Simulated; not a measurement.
# InKCs2F6, BLYP: a self-consistent calculation at fixed positions

Program: an electronic-structure code (development build), plane waves with its own PAW datasets. The cell is a known structure type with other elements put in, at an estimated volume. It was generated, and needn't be a real material.

## Input

Lengths are in Å, energies in eV and positions fractional. Keys for the starting density, mixing and convergence are left out.

```yaml
crystal:
  lattice:
    - [0.0, 4.522487, 4.522487]
    - [4.522487, 0.0, 4.522487]
    - [4.522487, 4.522487, 0.0]
  atoms:
    - { symbol: In, position: [0.0, 0.0, 0.0] }
    - { symbol: K, position: [0.5, 0.5, 0.5] }
    - { symbol: Cs, position: [0.25, 0.25, 0.25] }
    - { symbol: Cs, position: [0.75, 0.75, 0.75] }
    - { symbol: F, position: [0.228, 0.228, 0.772] }
    - { symbol: F, position: [0.772, 0.772, 0.228] }
    - { symbol: F, position: [0.772, 0.228, 0.228] }
    - { symbol: F, position: [0.228, 0.772, 0.772] }
    - { symbol: F, position: [0.228, 0.772, 0.228] }
    - { symbol: F, position: [0.772, 0.228, 0.772] }
kpoints:
  mp_grid: { grid: [4, 4, 4], shift: [0.0, 0.0, 0.0] }
magnetization:
  spin_polarized: false
scf:
  occupations: { method: gaussian, width: 0.0532 }
  lower_state_search: "off"
hamiltonian:
  pseudopotentials: { kind: paw }
  xc: blyp
basis:
  ecutwfc: 420
```

## Result

- Free energy: -23411.7555 eV per cell, -2341.1756 eV per atom (its zero depends on the PAW datasets)
- Energy extrapolated to zero smearing: -23411.7555 eV per cell
- Valence electrons: 82
- k-points at the start of the run: 8
- Spin: not polarised

Electrons near each atom are the smooth valence density's integral over a sphere (radii in Å: In 1.40, K 1.40, Cs 1.40, F 0.96). The spheres may overlap, only waves up to 11 Å⁻¹ are summed, and the values aren't ionic charges.

| Atom | Electrons |
|---|---|
| In 1 | 11.82 |
| K 2 | 7.97 |
| Cs 3 | 6.69 |
| Cs 4 | 6.69 |
| F 5 | 6.72 |
| F 6 | 6.72 |
| F 7 | 6.72 |
| F 8 | 6.72 |
| F 9 | 6.72 |
| F 10 | 6.72 |

Long-wave Fourier components of the smooth valence density, as its integral over the cell times exp(-iG·r), in electrons:

| h k l | d, Å | Re | Im |
|---|---|---|---|
| 0 0 1 | 5.222 | 8.58 | 0.00 |
| 0 1 0 | 5.222 | 8.58 | 0.00 |
| 1 0 0 | 5.222 | 8.58 | 0.00 |
| 1 1 1 | 5.222 | 8.58 | 0.00 |
| 0 1 1 | 4.522 | 19.0 | 0.00 |
| 1 0 1 | 4.522 | 19.0 | 0.00 |
| 1 1 0 | 4.522 | 19.0 | 0.00 |
| 0 1 -1 | 3.198 | 9.44 | 0.00 |
| 1 0 -1 | 3.198 | 9.44 | 0.00 |
| 1 1 2 | 3.198 | 9.44 | 0.00 |
| 1 2 1 | 3.198 | 9.44 | 0.00 |
| 1 -1 0 | 3.198 | 9.44 | 0.00 |
| 2 1 1 | 3.198 | 9.44 | 0.00 |
| 0 1 2 | 2.727 | 0.94 | 0.00 |

This state isn't known to be the ground state.
